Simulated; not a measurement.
# O8Rb8Hg4, BLYP: a self-consistent calculation at fixed positions

Program: an electronic-structure code (development build), plane waves with its own PAW datasets. The cell is strained, with displaced atoms. It was generated, and needn't be a real material.

## Input

Lengths are in Å, energies in eV and positions fractional. Keys for the starting density, mixing and convergence are left out.

```yaml
crystal:
  lattice:
    - [4.155684, 8.319349, 0.019198]
    - [8.345757, -0.017195, -0.013319]
    - [2.093581, 2.055478, -7.193787]
  atoms:
    - { symbol: O, position: [0.062038, 0.032591, 0.72244] }
    - { symbol: O, position: [0.074734, 0.528239, 0.72193] }
    - { symbol: O, position: [0.554322, 0.298051, 0.734592] }
    - { symbol: O, position: [0.560568, 0.800033, 0.725682] }
    - { symbol: O, position: [0.446205, 0.212903, 0.273221] }
    - { symbol: O, position: [0.436904, 0.712693, 0.269636] }
    - { symbol: O, position: [0.936415, 0.465276, 0.276436] }
    - { symbol: O, position: [0.919615, 0.969058, 0.280345] }
    - { symbol: Rb, position: [0.170576, 0.085998, 0.315383] }
    - { symbol: Rb, position: [0.17866, 0.583807, 0.336895] }
    - { symbol: Rb, position: [0.670693, 0.327249, 0.332434] }
    - { symbol: Rb, position: [0.677367, 0.836309, 0.323784] }
    - { symbol: Rb, position: [0.333685, 0.16618, 0.665914] }
    - { symbol: Rb, position: [0.333066, 0.679174, 0.67818] }
    - { symbol: Rb, position: [0.828267, 0.423029, 0.675841] }
    - { symbol: Rb, position: [0.83111, 0.909133, 0.6747] }
    - { symbol: Hg, position: [0.992735, 0.012919, 0.004075] }
    - { symbol: Hg, position: [0.995512, 0.502633, 0.99167] }
    - { symbol: Hg, position: [0.495107, 0.254523, 0.011559] }
    - { symbol: Hg, position: [0.483905, 0.752643, 0.015413] }
kpoints:
  mp_grid: { grid: [3, 3, 3], shift: [0.0, 0.5, 0.0] }
magnetization:
  spin_polarized: false
scf:
  occupations: { method: gaussian, width: 0.1318 }
  lower_state_search: "off"
hamiltonian:
  pseudopotentials: { kind: paw }
  xc: blyp
basis:
  ecutwfc: 420
```

## Result

- Free energy: -86157.2129 eV per cell, -4307.8606 eV per atom (its zero depends on the PAW datasets)
- Energy extrapolated to zero smearing: -86157.2129 eV per cell
- Valence electrons: 200
- k-points at the start of the run: 14
- Spin: not polarised

Electrons near each atom are the smooth valence density's integral over a sphere (radii in Å: O 0.95, Rb 1.40, Hg 1.40). The spheres may overlap, only waves up to 11 Å⁻¹ are summed, and the values aren't ionic charges.

| Atom | Electrons |
|---|---|
| O 1 | 5.54 |
| O 2 | 5.60 |
| O 3 | 5.57 |
| O 4 | 5.54 |
| O 5 | 5.65 |
| O 6 | 5.68 |
| O 7 | 5.54 |
| O 8 | 5.58 |
| Rb 9 | 7.47 |
| Rb 10 | 7.47 |
| Rb 11 | 7.48 |
| Rb 12 | 7.48 |
| Rb 13 | 7.48 |
| Rb 14 | 7.48 |
| Rb 15 | 7.47 |
| Rb 16 | 7.47 |
| Hg 17 | 18.78 |
| Hg 18 | 18.82 |
| Hg 19 | 18.96 |
| Hg 20 | 18.98 |

Long-wave Fourier components of the smooth valence density, as the integral over the cell of the density times exp(-iG·r), in electrons:

| h k l | d, Å | Re | Im |
|---|---|---|---|
| 1 0 0 | 8.013 | -1.06 | -0.72 |
| 0 1 0 | 7.406 | 0.32 | -0.96 |
| 0 0 1 | 7.197 | 36.9 | -2.37 |
| 1 1 0 | 6.944 | 1.15 | 0.36 |
| 1 0 1 | 6.270 | 0.72 | 2.23 |
| 1 1 1 | 6.255 | 2.23 | -3.57 |
| 0 1 1 | 5.547 | -0.88 | -3.19 |
| 0 1 -1 | 4.846 | 0.59 | 0.61 |
| 1 0 -1 | 4.750 | -1.37 | -3.93 |
| 1 -1 0 | 4.619 | -1.23 | 1.98 |
| 2 1 1 | 4.482 | -3.37 | -0.18 |
| 2 1 0 | 4.288 | -3.76 | -1.75 |
| 1 1 -1 | 4.282 | 1.32 | -0.03 |
| 1 -1 1 | 4.024 | 0.70 | 0.08 |

This state isn't known to be the ground state.
